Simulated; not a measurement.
# Sn2, r2SCAN: a self-consistent calculation at fixed positions

Program: an electronic-structure code (development build), plane waves with its own PAW datasets. The cell is strained, with displaced atoms. It was generated, and needn't be a real material.

## Input

Lengths are in Å, energies in eV and positions fractional. Keys for the starting density, mixing and convergence are left out.

```yaml
crystal:
  lattice:
    - [0.009646, 0.024464, 3.142285]
    - [2.847961, -2.799951, 1.557564]
    - [2.850554, 2.812189, -1.539886]
  atoms:
    - { symbol: Sn, position: [0.110028, 0.739172, 0.253106] }
    - { symbol: Sn, position: [0.871974, 0.262787, 0.762725] }
kpoints:
  mp_grid: { grid: [6, 5, 5], shift: [0.5, 0.0, 0.0] }
magnetization:
  spin_polarized: false
scf:
  occupations: { method: fermi_dirac }
  lower_state_search: "off"
hamiltonian:
  pseudopotentials: { kind: paw }
  xc: r2scan
basis:
  ecutwfc: 500
```

## Result

- Free energy: -12076.9177 eV per cell, -6038.4588 eV per atom (its zero depends on the PAW datasets)
- Energy extrapolated to zero smearing: -12076.9002 eV per cell
- Valence electrons: 28
- k-points at the start of the run: 75
- Spin: not polarised

Electrons near each atom are the smooth valence density's integral over a sphere (radii in Å: Sn 1.40). The spheres may overlap, only waves up to 11 Å⁻¹ are summed, and the values aren't ionic charges.

| Atom | Electrons |
|---|---|
| Sn 1 | 12.28 |
| Sn 2 | 12.28 |

Long-wave Fourier components of the smooth valence density, as its integral over the cell times exp(-iG·r), in electrons:

| h k l | d, Å | Re | Im |
|---|---|---|---|
| 0 0 1 | 4.016 | 0.61 | -0.03 |
| 0 1 0 | 3.999 | -1.48 | 0.01 |
| 0 1 1 | 2.849 | 15.4 | -0.86 |
| 0 1 -1 | 2.818 | -15.4 | -0.67 |
| 1 0 0 | 2.763 | 11.1 | 0.63 |
| 1 1 0 | 2.759 | 9.41 | 0.47 |
| 1 0 -1 | 2.744 | 10.5 | 1.12 |
| 1 1 -1 | 2.726 | -11.3 | -1.14 |
| 0 0 2 | 2.008 | -10.3 | 1.03 |
| 0 2 0 | 1.999 | -10.2 | 0.13 |
| 1 1 1 | 1.991 | 8.21 | 0.01 |
| 1 0 1 | 1.987 | -6.72 | -0.05 |
| 1 -1 0 | 1.978 | -7.46 | -0.47 |
| 1 -1 -1 | 1.976 | 6.65 | 0.75 |

This state isn't known to be the ground state.
